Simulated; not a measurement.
# Li2Ti4O8, r2SCAN: a self-consistent calculation at fixed positions

Program: an electronic-structure code (development build), plane waves with its own PAW datasets. The cell matches entry 1001100 of the Crystallography Open Database, at 0.975 times its volume per atom.

## Input

Lengths are in Å, energies in eV and positions fractional. Keys for the starting density, mixing and convergence are left out.

```yaml
crystal:
  lattice:
    - [0.0, 4.16060098, 4.16060098]
    - [4.16060098, 0.0, 4.16060098]
    - [4.16060098, 4.16060098, 0.0]
  atoms:
    - { symbol: Li, position: [0.0, 0.0, 0.0] }
    - { symbol: Li, position: [0.25, 0.25, 0.25] }
    - { symbol: Ti, position: [0.625, 0.625, 0.625] }
    - { symbol: Ti, position: [0.125, 0.625, 0.625] }
    - { symbol: Ti, position: [0.625, 0.625, 0.125] }
    - { symbol: Ti, position: [0.625, 0.125, 0.625] }
    - { symbol: O, position: [0.39, 0.39, 0.39] }
    - { symbol: O, position: [0.42, 0.86, 0.86] }
    - { symbol: O, position: [0.39, 0.39, 0.83] }
    - { symbol: O, position: [0.86, 0.42, 0.86] }
    - { symbol: O, position: [0.83, 0.39, 0.39] }
    - { symbol: O, position: [0.86, 0.86, 0.86] }
    - { symbol: O, position: [0.39, 0.83, 0.39] }
    - { symbol: O, position: [0.86, 0.86, 0.42] }
kpoints:
  mp_grid: { grid: [4, 4, 4], shift: [0.0, 0.0, 0.0] }
magnetization:
  spin_polarized: false
scf:
  occupations: { method: fermi_dirac }
  lower_state_search: "off"
hamiltonian:
  pseudopotentials: { kind: paw }
  xc: r2scan
basis:
  ecutwfc: 500
```

## Result

- Free energy: -14998.8921 eV per cell, -1071.3494 eV per atom (its zero depends on the PAW datasets)
- Energy extrapolated to zero smearing: -14998.8116 eV per cell
- Valence electrons: 102
- k-points at the start of the run: 8
- Spin: not polarised

Electrons near each atom are the smooth valence density's integral over a sphere (radii in Å: Li 1.40, Ti 1.40, O 0.95). The spheres may overlap, only waves up to 11 Å⁻¹ are summed, and the values aren't ionic charges.

| Atom | Electrons |
|---|---|
| Li 1 | 3.28 |
| Li 2 | 3.28 |
| Ti 3 | 12.08 |
| Ti 4 | 12.08 |
| Ti 5 | 12.08 |
| Ti 6 | 12.08 |
| O 7 | 5.84 |
| O 8 | 5.84 |
| O 9 | 5.84 |
| O 10 | 5.84 |
| O 11 | 5.84 |
| O 12 | 5.84 |
| O 13 | 5.84 |
| O 14 | 5.84 |

Long-wave Fourier components of the smooth valence density, as its integral over the cell times exp(-iG·r), in electrons:

| h k l | d, Å | Re | Im |
|---|---|---|---|
| 0 0 1 | 4.804 | -15.3 | 15.3 |
| 0 1 0 | 4.804 | -15.3 | 15.3 |
| 1 0 0 | 4.804 | -15.3 | 15.3 |
| 1 1 1 | 4.804 | -15.3 | -15.3 |
| 1 2 1 | 2.942 | 4.95 | 0.00 |
| 2 1 1 | 2.942 | 4.95 | 0.00 |
| 0 1 -1 | 2.942 | 4.95 | 0.00 |
| 1 0 -1 | 2.942 | 4.95 | 0.00 |
| 1 1 2 | 2.942 | 4.95 | 0.00 |
| 1 -1 0 | 2.942 | 4.95 | 0.00 |
| 0 1 2 | 2.509 | 9.33 | 9.33 |
| 0 2 1 | 2.509 | 9.33 | 9.33 |
| 1 0 2 | 2.509 | 9.33 | 9.33 |
| 1 1 -1 | 2.509 | 9.33 | -9.33 |

This state isn't known to be the ground state.
